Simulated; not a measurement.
# K2Tm2S4, PBE +U: a self-consistent calculation at fixed positions

Program: an electronic-structure code (development build), plane waves with its own PAW datasets. The cell is strained, with displaced atoms. It was generated, and needn't be a real material.

## Input

Lengths are in Å, energies in eV and positions fractional. Keys for the starting density, mixing and convergence are left out.

```yaml
crystal:
  lattice:
    - [6.014889, 3.395833, -0.095662]
    - [-2.065875, 3.501335, 0.003409]
    - [1.914262, 1.086785, 7.623844]
  atoms:
    - { symbol: K, position: [0.952917, 0.075144, 0.029274] }
    - { symbol: K, position: [0.426893, 0.56164, 0.992682] }
    - { symbol: Tm, position: [0.014908, 0.527536, 0.5062], spin: 2.0 }
    - { symbol: Tm, position: [0.54449, 0.970715, 0.467172], spin: -2.0 }
    - { symbol: S, position: [0.250535, 0.482074, 0.701451] }
    - { symbol: S, position: [0.786277, 0.000522, 0.696569] }
    - { symbol: S, position: [0.28754, 0.033476, 0.312219] }
    - { symbol: S, position: [0.712068, 0.488689, 0.319113] }
kpoints:
  mp_grid: { grid: [3, 5, 3], shift: [0.5, 0.5, 0.5] }
magnetization:
  spin_polarized: true
scf:
  occupations: { method: fermi_dirac }
hamiltonian:
  pseudopotentials: { kind: paw }
  xc: pbe
  hubbard:
    projectors: all-electron-ortho-atomic
    sites: [{ species: Tm, l: f, u_eff: 3.75 }]
basis:
  ecutwfc: 420
```

## Result

- Free energy: -32518.0672 eV per cell, -4064.7584 eV per atom (its zero depends on the PAW datasets)
- Energy extrapolated to zero smearing: -32518.0391 eV per cell
- Valence electrons: 88
- k-points at the start of the run: 23
- Spin: collinear
- Total spin moment of the cell: about 0.0 μB

Electrons near each atom are the smooth valence density's integral over a sphere (radii in Å: K 1.40, Tm 1.40, S 1.32). The spheres may overlap, only waves up to 11 Å⁻¹ are summed, and the values aren't ionic charges. The spin moments are the program's own, from other spheres that don't overlap.

| Atom | Electrons | Spin moment, μB |
|---|---|---|
| K 1 | 7.84 | 0.00 |
| K 2 | 7.86 | 0.00 |
| Tm 3 | 20.70 | 1.81 |
| Tm 4 | 20.91 | -1.87 |
| S 5 | 5.34 | 0.01 |
| S 6 | 5.34 | 0.00 |
| S 7 | 5.42 | 0.00 |
| S 8 | 5.52 | 0.00 |

Long-wave Fourier components of the smooth valence density, as its integral over the cell times exp(-iG·r), in electrons:

| h k l | d, Å | Re | Im |
|---|---|---|---|
| 0 0 1 | 7.654 | -34.0 | -4.13 |
| 1 0 0 | 6.662 | -0.16 | 2.41 |
| 1 0 1 | 5.847 | 1.66 | 1.41 |
| 1 0 -1 | 4.474 | -1.91 | -10.4 |
| 0 1 0 | 4.065 | -0.31 | 4.37 |
| 0 0 2 | 3.827 | 34.0 | 5.11 |
| 1 0 2 | 3.777 | 1.22 | -10.2 |
| 0 1 1 | 3.592 | -0.43 | -11.3 |
| 0 1 -1 | 3.588 | 0.72 | -0.60 |
| 1 -1 0 | 3.499 | -22.4 | 14.4 |
| 1 1 0 | 3.441 | -21.7 | 5.76 |
| 2 0 1 | 3.400 | -20.5 | 15.4 |
| 1 -1 1 | 3.362 | 28.3 | 5.06 |
| 2 0 0 | 3.331 | 26.4 | -2.95 |

This state isn't known to be the ground state. An open f shell has many self-consistent states, and a run often ends in a higher one.
